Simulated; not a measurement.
# O4Tl2K2, PBE: a self-consistent calculation at fixed positions

Program: an electronic-structure code (development build), plane waves with its own PAW datasets. The cell is a known structure type with other elements put in, then strained and with its atoms displaced. It was generated, and needn't be a real material.

## Input

Lengths are in Å, energies in eV and positions fractional. Keys for the starting density, mixing and convergence are left out.

```yaml
crystal:
  lattice:
    - [3.816561, 3.797513, -0.019274]
    - [3.748147, -3.729723, 0.070108]
    - [3.270964, 0.085027, -4.620714]
  atoms:
    - { symbol: O, position: [0.514859, 0.962104, 0.72851] }
    - { symbol: O, position: [0.087213, 0.454275, 0.770091] }
    - { symbol: O, position: [0.465235, 0.115457, 0.258532] }
    - { symbol: O, position: [0.87165, 0.525785, 0.270583] }
    - { symbol: Tl, position: [0.175619, 0.888021, 0.719934] }
    - { symbol: Tl, position: [0.847603, 0.156869, 0.268892] }
    - { symbol: K, position: [0.63329, 0.394434, 0.754131] }
    - { symbol: K, position: [0.36745, 0.62857, 0.252865] }
kpoints:
  mp_grid: { grid: [4, 4, 4], shift: [0.0, 0.0, 0.0] }
magnetization:
  spin_polarized: false
scf:
  occupations: { method: gaussian, width: 0.1371 }
  lower_state_search: "off"
hamiltonian:
  pseudopotentials: { kind: paw }
  xc: pbe
basis:
  ecutwfc: 420
```

## Result

- Free energy: -28227.2985 eV per cell, -3528.4123 eV per atom (its zero depends on the PAW datasets)
- Energy extrapolated to zero smearing: -28227.2922 eV per cell
- Valence electrons: 68
- k-points at the start of the run: 36
- Spin: not polarised

Electrons near each atom are the smooth valence density's integral over a sphere (radii in Å: O 0.95, Tl 1.40, K 1.40). The spheres may overlap, only waves up to 11 Å⁻¹ are summed, and the values aren't ionic charges.

| Atom | Electrons |
|---|---|
| O 1 | 5.70 |
| O 2 | 5.52 |
| O 3 | 5.61 |
| O 4 | 5.61 |
| Tl 5 | 11.54 |
| Tl 6 | 11.52 |
| K 7 | 8.08 |
| K 8 | 7.98 |

Long-wave Fourier components of the smooth valence density, as its integral over the cell times exp(-iG·r), in electrons:

| h k l | d, Å | Re | Im |
|---|---|---|---|
| 1 0 0 | 4.789 | -1.68 | -0.28 |
| 0 1 0 | 4.784 | 1.23 | -4.10 |
| 0 0 1 | 4.642 | -3.88 | -0.15 |
| 1 0 1 | 4.522 | 10.5 | -0.38 |
| 0 1 1 | 4.396 | -9.94 | 1.81 |
| 1 -1 0 | 3.762 | -19.1 | -3.27 |
| 1 1 1 | 3.756 | 1.42 | -1.06 |
| 1 1 0 | 3.102 | 7.18 | -3.72 |
| 1 -1 1 | 2.958 | 12.0 | 0.71 |
| 1 -1 -1 | 2.889 | -9.22 | 1.57 |
| 0 1 -1 | 2.790 | 2.84 | -2.30 |
| 1 1 2 | 2.767 | -6.62 | 1.67 |
| 1 0 -1 | 2.761 | -7.69 | 0.10 |
| 2 0 1 | 2.686 | 30.3 | -0.14 |

This state isn't known to be the ground state.
